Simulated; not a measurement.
# BrH3Ba2, r2SCAN: a self-consistent calculation at fixed positions

Program: an electronic-structure code (development build), plane waves with its own PAW datasets. The cell is strained, with displaced atoms. It was generated, and needn't be a real material.

## Input

Lengths are in Å, energies in eV and positions fractional. Keys for the starting density, mixing and convergence are left out.

```yaml
crystal:
  lattice:
    - [2.145438, 3.789915, -0.004732]
    - [-2.184831, 3.812659, 0.018361]
    - [-0.03916, 0.013343, 7.46874]
  atoms:
    - { symbol: Br, position: [0.016705, 0.98965, 0.495489] }
    - { symbol: H, position: [0.324946, 0.336688, 0.145854] }
    - { symbol: H, position: [0.664409, 0.674732, 0.859409] }
    - { symbol: H, position: [0.003305, 0.005717, 0.99642] }
    - { symbol: Ba, position: [0.325773, 0.330217, 0.801438] }
    - { symbol: Ba, position: [0.667138, 0.663786, 0.193303] }
kpoints:
  mp_grid: { grid: [5, 5, 3], shift: [0.0, 0.5, 0.5] }
magnetization:
  spin_polarized: false
scf:
  occupations: { method: fermi_dirac }
  lower_state_search: "off"
hamiltonian:
  pseudopotentials: { kind: paw }
  xc: r2scan
basis:
  ecutwfc: 500
```

## Result

- Free energy: -14776.4924 eV per cell, -2462.7487 eV per atom (its zero depends on the PAW datasets)
- Energy extrapolated to zero smearing: -14776.4924 eV per cell
- Valence electrons: 30
- k-points at the start of the run: 38
- Spin: not polarised

Electrons near each atom are the smooth valence density's integral over a sphere (radii in Å: Br 1.40, H 0.66, Ba 1.40). The spheres may overlap, only waves up to 11 Å⁻¹ are summed, and the values aren't ionic charges.

| Atom | Electrons |
|---|---|
| Br 1 | 6.15 |
| H 2 | 0.68 |
| H 3 | 0.68 |
| H 4 | 0.62 |
| Ba 5 | 7.37 |
| Ba 6 | 7.38 |

Long-wave Fourier components of the smooth valence density, as the integral over the cell of the density times exp(-iG·r), in electrons:

| h k l | d, Å | Re | Im |
|---|---|---|---|
| 0 0 1 | 7.468 | 1.65 | -0.09 |
| 1 1 0 | 3.801 | -1.08 | -0.43 |
| 0 1 0 | 3.779 | -0.78 | 0.18 |
| 1 0 0 | 3.746 | -0.57 | -0.58 |
| 0 0 2 | 3.734 | -2.97 | 0.04 |
| 1 1 1 | 3.392 | -10.2 | -0.47 |
| 0 1 1 | 3.387 | 1.00 | -0.06 |
| 1 1 -1 | 3.383 | 0.81 | 0.27 |
| 1 0 -1 | 3.358 | -10.0 | 0.42 |
| 0 1 -1 | 3.357 | -10.0 | -0.22 |
| 1 0 1 | 3.338 | 1.12 | 0.46 |
| 0 1 2 | 2.671 | 6.88 | 0.61 |
| 1 1 2 | 2.668 | 3.79 | -0.07 |
| 1 1 -2 | 2.659 | 6.91 | -0.28 |

This state isn't known to be the ground state.
